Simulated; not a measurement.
# F2Ba2O2Pd, r2SCAN with spin-orbit coupling: a self-consistent calculation at fixed positions

Program: an electronic-structure code (development build), plane waves with its own PAW datasets. The cell is strained, with displaced atoms. It was generated, and needn't be a real material.

## Input

Lengths are in Å, energies in eV and positions fractional. Keys for the starting density, mixing and convergence are left out.

```yaml
crystal:
  lattice:
    - [0.035155, 4.103841, 0.024802]
    - [4.230521, 0.035155, 0.002727]
    - [2.128212, 2.027422, -6.994354]
  atoms:
    - { symbol: F, position: [0.750516, 0.243127, 0.517528] }
    - { symbol: F, position: [0.264094, 0.740319, 0.493684] }
    - { symbol: Ba, position: [0.344376, 0.382158, 0.277359] }
    - { symbol: Ba, position: [0.659345, 0.636741, 0.726667] }
    - { symbol: O, position: [0.506567, 0.018945, 0.013281] }
    - { symbol: O, position: [0.959317, 0.467102, 0.010889] }
    - { symbol: Pd, position: [0.01502, 0.006608, 0.003371] }
kpoints:
  mp_grid: { grid: [5, 5, 3], shift: [0.5, 0.0, 0.0] }
magnetization:
  noncollinear: true
  spin_orbit: true
scf:
  occupations: { method: fermi_dirac, width: 0.0287 }
hamiltonian:
  pseudopotentials: { kind: paw_fr }
  xc: r2scan
basis:
  ecutwfc: 500
```

## Result

- Free energy: -21645.2296 eV per cell, -3092.1757 eV per atom (its zero depends on the PAW datasets)
- Energy extrapolated to zero smearing: -21645.2260 eV per cell
- Valence electrons: 64
- k-points at the start of the run: 38
- Spin: spinor wavefunctions, with every site's spin moment under 0.01 μB

Electrons near each atom are the smooth valence density's integral over a sphere (radii in Å: F 0.96, Ba 1.40, O 0.95, Pd 1.40). The spheres may overlap, only waves up to 11 Å⁻¹ are summed, and the values aren't ionic charges.

| Atom | Electrons |
|---|---|
| F 1 | 6.75 |
| F 2 | 6.75 |
| Ba 3 | 7.40 |
| Ba 4 | 7.40 |
| O 5 | 5.65 |
| O 6 | 5.65 |
| Pd 7 | 17.40 |

Long-wave Fourier components of the smooth valence density, as the integral over the cell of the density times exp(-iG·r), in electrons:

| h k l | d, Å | Re | Im |
|---|---|---|---|
| 0 0 1 | 7.008 | 12.0 | -0.73 |
| 0 1 0 | 4.051 | 6.39 | -1.85 |
| 0 1 1 | 4.048 | 8.45 | -2.15 |
| 1 0 0 | 3.951 | 7.23 | 0.31 |
| 1 0 1 | 3.925 | 5.51 | 0.26 |
| 0 0 2 | 3.504 | 25.9 | -2.65 |
| 0 1 -1 | 3.138 | 17.5 | -2.02 |
| 0 1 2 | 3.134 | 16.5 | -3.14 |
| 1 0 -1 | 3.102 | 19.6 | 0.39 |
| 1 0 2 | 3.065 | 18.5 | -0.44 |
| 1 1 1 | 2.970 | -1.46 | -2.70 |
| 1 -1 0 | 2.921 | -1.98 | 0.19 |
| 1 1 0 | 2.744 | 12.0 | -2.54 |
| 1 1 2 | 2.725 | 12.4 | -2.51 |

This state isn't known to be the ground state.
